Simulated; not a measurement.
# CoN, r2SCAN with spin-orbit coupling: a self-consistent calculation at fixed positions

Program: an electronic-structure code (development build), plane waves with its own PAW datasets. The cell is a known structure type with other elements put in, at an estimated volume. It was generated, and needn't be a real material.

## Input

Lengths are in Å, energies in eV and positions fractional. Keys for the starting density, mixing and convergence are left out.

```yaml
crystal:
  lattice:
    - [0.0, 1.986491, 1.986491]
    - [1.986491, 0.0, 1.986491]
    - [1.986491, 1.986491, 0.0]
  atoms:
    - { symbol: Co, position: [0.0, 0.0, 0.0], spin: 3, spin_axis: [0.70711, 0.70711, 0.0] }
    - { symbol: "N", position: [0.5, 0.5, 0.5] }
kpoints:
  mp_grid: { grid: [8, 8, 8], shift: [0.0, 0.0, 0.0] }
magnetization:
  noncollinear: true
  spin_orbit: true
scf:
  occupations: { method: fermi_dirac, width: 0.021 }
hamiltonian:
  pseudopotentials: { kind: paw_fr }
  xc: r2scan
basis:
  ecutwfc: 500
```

## Result

- Free energy: -5514.3117 eV per cell, -2757.1558 eV per atom (its zero depends on the PAW datasets)
- Energy extrapolated to zero smearing: -5514.3107 eV per cell
- Valence electrons: 22
- k-points at the start of the run: 95
- Spin: spinor wavefunctions, with every site's spin moment under 0.01 μB

Electrons near each atom are the smooth valence density's integral over a sphere (radii in Å: Co 1.39, N 1.02). The spheres may overlap, only waves up to 11 Å⁻¹ are summed, and the values aren't ionic charges.

| Atom | Electrons |
|---|---|
| Co 1 | 17.64 |
| N 2 | 5.03 |

Long-wave Fourier components of the smooth valence density, as its integral over the cell times exp(-iG·r), in electrons:

| h k l | d, Å | Re | Im |
|---|---|---|---|
| 1 1 1 | 2.294 | 8.12 | 0.00 |
| 0 0 1 | 2.294 | 8.12 | 0.00 |
| 0 1 0 | 2.294 | 8.12 | 0.00 |
| 1 0 0 | 2.294 | 8.12 | 0.00 |
| 0 1 1 | 1.986 | 11.6 | 0.00 |
| 1 0 1 | 1.986 | 11.6 | 0.00 |
| 1 1 0 | 1.986 | 11.6 | 0.00 |
| 1 1 2 | 1.405 | 7.35 | 0.00 |
| 1 2 1 | 1.405 | 7.35 | 0.00 |
| 1 -1 0 | 1.405 | 7.35 | 0.00 |
| 2 1 1 | 1.405 | 7.35 | 0.00 |
| 0 1 -1 | 1.405 | 7.35 | 0.00 |
| 1 0 -1 | 1.405 | 7.35 | 0.00 |
| 0 1 2 | 1.198 | 4.61 | 0.00 |

This state isn't known to be the ground state.
